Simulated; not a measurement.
# Zn5Ce, r2SCAN: a self-consistent calculation at fixed positions

Program: an electronic-structure code (development build), plane waves with its own PAW datasets. The cell is a slab in vacuum. It was generated, and needn't be a real material.

## Input

Lengths are in Å, energies in eV and positions fractional. Keys for the starting density, mixing and convergence are left out.

```yaml
crystal:
  lattice:
    - [4.205971, 0.0, 0.0]
    - [0.053159, 5.462208, 0.0]
    - [0.0, 0.0, 16.236689]
  atoms:
    - { symbol: Zn, position: [0.508711, 0.347478, 0.095761] }
    - { symbol: Zn, position: [0.510947, 0.849366, 0.090918] }
    - { symbol: Zn, position: [0.514039, 0.109679, 0.245847] }
    - { symbol: Ce, position: [0.945885, 0.609391, 0.234342] }
    - { symbol: Zn, position: [0.091509, 0.5394, 0.050052] }
    - { symbol: Zn, position: [0.003996, 0.11118, 0.140704] }
kpoints:
  mp_grid: { grid: [4, 4, 1], shift: [0.5, 0.0, 0.0] }
magnetization:
  spin_polarized: false
scf:
  occupations: { method: fermi_dirac, width: 0.0139 }
  lower_state_search: standard
hamiltonian:
  pseudopotentials: { kind: paw }
  xc: r2scan
basis:
  ecutwfc: 500
```

## Result

- Free energy: -23215.4298 eV per cell, -3869.2383 eV per atom (its zero depends on the PAW datasets)
- Energy extrapolated to zero smearing: -23215.4266 eV per cell
- Valence electrons: 72
- k-points at the start of the run: 8
- Spin: not polarised

Electrons near each atom are the smooth valence density's integral over a sphere (radii in Å: Zn 1.40, Ce 1.40). The spheres may overlap, only waves up to 11 Å⁻¹ are summed, and the values aren't ionic charges.

| Atom | Electrons |
|---|---|
| Zn 1 | 11.49 |
| Zn 2 | 11.17 |
| Zn 3 | 11.11 |
| Ce 4 | 9.24 |
| Zn 5 | 11.29 |
| Zn 6 | 11.35 |

Long-wave Fourier components of the smooth valence density, as its integral over the cell times exp(-iG·r), in electrons:

| h k l | d, Å | Re | Im |
|---|---|---|---|
| 0 0 1 | 16.237 | 39.9 | -49.2 |
| 0 0 2 | 8.118 | -5.73 | -41.3 |
| 0 1 0 | 5.462 | -0.29 | -5.77 |
| 0 0 3 | 5.412 | -10.7 | -15.5 |
| 0 1 1 | 5.177 | -11.1 | -6.16 |
| 0 1 -1 | 5.177 | 1.32 | 3.43 |
| 0 1 2 | 4.532 | -15.6 | 4.63 |
| 0 1 -2 | 4.532 | -6.75 | 6.28 |
| 1 0 0 | 4.206 | -5.01 | -1.19 |
| 1 0 1 | 4.071 | 0.12 | 0.25 |
| 1 0 -1 | 4.071 | -3.77 | -8.12 |
| 0 0 4 | 4.059 | -3.61 | -15.5 |
| 0 1 3 | 3.845 | -9.00 | 13.1 |
| 0 1 -3 | 3.845 | -11.5 | 0.09 |

This state isn't known to be the ground state.
